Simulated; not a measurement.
# CeAs, PBE: a self-consistent calculation at fixed positions

Program: an electronic-structure code (development build), plane waves with its own PAW datasets. The cell is a known structure type with other elements put in, then strained and with its atoms displaced. It was generated, and needn't be a real material.

## Input

Lengths are in Å, energies in eV and positions fractional. Keys for the starting density, mixing and convergence are left out.

```yaml
crystal:
  lattice:
    - [-0.166889, 3.025704, 2.988381]
    - [2.978698, -0.181531, 3.003022]
    - [2.838901, 2.900549, -0.041734]
  atoms:
    - { symbol: Ce, position: [0.464207, 0.516277, 0.588049] }
    - { symbol: As, position: [0.913328, 0.977476, 0.098318] }
kpoints:
  mp_grid: { grid: [5, 5, 5], shift: [0.0, 0.5, 0.5] }
magnetization:
  spin_polarized: true
scf:
  occupations: { method: fermi_dirac }
hamiltonian:
  pseudopotentials: { kind: paw }
  xc: pbe
basis:
  ecutwfc: 420
```

## Result

- Free energy: -11434.3986 eV per cell, -5717.1993 eV per atom (its zero depends on the PAW datasets)
- Energy extrapolated to zero smearing: -11434.2985 eV per cell
- Valence electrons: 27
- k-points at the start of the run: 63
- Spin: collinear
- Total spin moment of the cell: about 0.8 μB

Electrons near each atom are the smooth valence density's integral over a sphere (radii in Å: Ce 1.40, As 1.40). The spheres may overlap, only waves up to 11 Å⁻¹ are summed, and the values aren't ionic charges. The spin moments are the program's own, from other spheres that don't overlap.

| Atom | Electrons | Spin moment, μB |
|---|---|---|
| Ce 1 | 9.32 | 0.73 |
| As 2 | 14.22 | -0.03 |

Long-wave Fourier components of the smooth valence density, as its integral over the cell times exp(-iG·r), in electrons:

| h k l | d, Å | Re | Im |
|---|---|---|---|
| 0 1 0 | 3.614 | 5.27 | 2.22 |
| 1 0 0 | 3.591 | 3.87 | 4.54 |
| 0 0 1 | 3.398 | 4.21 | -3.44 |
| 1 1 1 | 3.336 | 5.90 | 3.02 |
| 1 0 1 | 3.042 | 14.6 | -2.24 |
| 1 1 0 | 3.016 | 12.4 | 7.00 |
| 0 1 1 | 2.981 | 12.5 | -7.35 |
| 1 -1 0 | 2.246 | 9.57 | 3.88 |
| 0 1 -1 | 2.163 | 7.44 | 6.20 |
| 1 0 -1 | 2.131 | 4.41 | 8.33 |
| 2 1 1 | 2.121 | 8.09 | 3.94 |
| 1 2 1 | 2.109 | 8.98 | 0.59 |
| 1 1 2 | 2.029 | 7.07 | -5.14 |
| 1 -1 1 | 1.891 | 5.32 | -1.17 |

This state isn't known to be the ground state. An open f shell has many self-consistent states, and a run often ends in a higher one.
